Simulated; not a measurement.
# O8Co2Sr2, PBE: a self-consistent calculation at fixed positions

Program: an electronic-structure code (development build), plane waves with its own PAW datasets. The cell is a known structure type with other elements put in, then strained and with its atoms displaced. It was generated, and needn't be a real material.

## Input

Lengths are in Å, energies in eV and positions fractional. Keys for the starting density, mixing and convergence are left out.

```yaml
crystal:
  lattice:
    - [-0.078775, 4.983397, -0.066891]
    - [5.346387, -0.078775, -0.014673]
    - [2.649504, 2.523874, -5.455959]
  atoms:
    - { symbol: O, position: [0.234402, 0.313048, 0.845166] }
    - { symbol: O, position: [0.07025, 0.190591, 0.330265] }
    - { symbol: O, position: [0.929144, 0.852096, 0.835297] }
    - { symbol: O, position: [0.597227, 0.4796, 0.3406] }
    - { symbol: O, position: [0.525182, 0.922417, 0.665102] }
    - { symbol: O, position: [0.678106, 0.073119, 0.15941] }
    - { symbol: O, position: [0.805192, 0.408538, 0.656769] }
    - { symbol: O, position: [0.16563, 0.785026, 0.155592] }
    - { symbol: Co, position: [0.015752, 0.006685, 0.993429] }
    - { symbol: Co, position: [0.745418, 0.237906, 0.507533] }
    - { symbol: Sr, position: [0.515416, 0.499271, 0.995711] }
    - { symbol: Sr, position: [0.244892, 0.747235, 0.498655] }
kpoints:
  mp_grid: { grid: [4, 4, 4], shift: [0.0, 0.5, 0.0] }
magnetization:
  spin_polarized: false
scf:
  occupations: { method: fermi_dirac }
  lower_state_search: "off"
hamiltonian:
  pseudopotentials: { kind: paw }
  xc: pbe
basis:
  ecutwfc: 420
```

## Result

- Free energy: -21874.4411 eV per cell, -1822.8701 eV per atom (its zero depends on the PAW datasets)
- Energy extrapolated to zero smearing: -21874.2791 eV per cell
- Valence electrons: 102
- k-points at the start of the run: 32
- Spin: not polarised

Electrons near each atom are the smooth valence density's integral over a sphere (radii in Å: O 0.95, Co 1.39, Sr 1.40). The spheres may overlap, only waves up to 11 Å⁻¹ are summed, and the values aren't ionic charges.

| Atom | Electrons |
|---|---|
| O 1 | 5.70 |
| O 2 | 5.63 |
| O 3 | 5.62 |
| O 4 | 5.59 |
| O 5 | 5.66 |
| O 6 | 5.60 |
| O 7 | 5.66 |
| O 8 | 5.64 |
| Co 9 | 19.17 |
| Co 10 | 19.17 |
| Sr 11 | 8.33 |
| Sr 12 | 8.27 |

Long-wave Fourier components of the smooth valence density, as its integral over the cell times exp(-iG·r), in electrons:

| h k l | d, Å | Re | Im |
|---|---|---|---|
| 0 0 1 | 5.414 | 0.50 | 1.38 |
| 0 1 1 | 4.804 | 11.1 | 10.7 |
| 0 1 0 | 4.780 | 12.6 | -12.1 |
| 1 0 1 | 4.571 | 10.1 | -12.7 |
| 1 0 0 | 4.479 | 10.0 | 10.7 |
| 1 -1 0 | 3.701 | 0.54 | -1.06 |
| 1 1 1 | 3.589 | -0.79 | -2.35 |
| 1 -1 1 | 3.077 | 35.3 | -0.76 |
| 1 -1 -1 | 3.033 | 35.1 | -2.28 |
| 1 1 2 | 3.024 | 34.3 | -0.87 |
| 0 1 2 | 3.000 | 11.5 | -12.3 |
| 0 1 -1 | 2.982 | 12.4 | 10.7 |
| 1 0 2 | 2.960 | 13.5 | 12.0 |
| 1 1 0 | 2.960 | 34.7 | -1.44 |

This state isn't known to be the ground state.
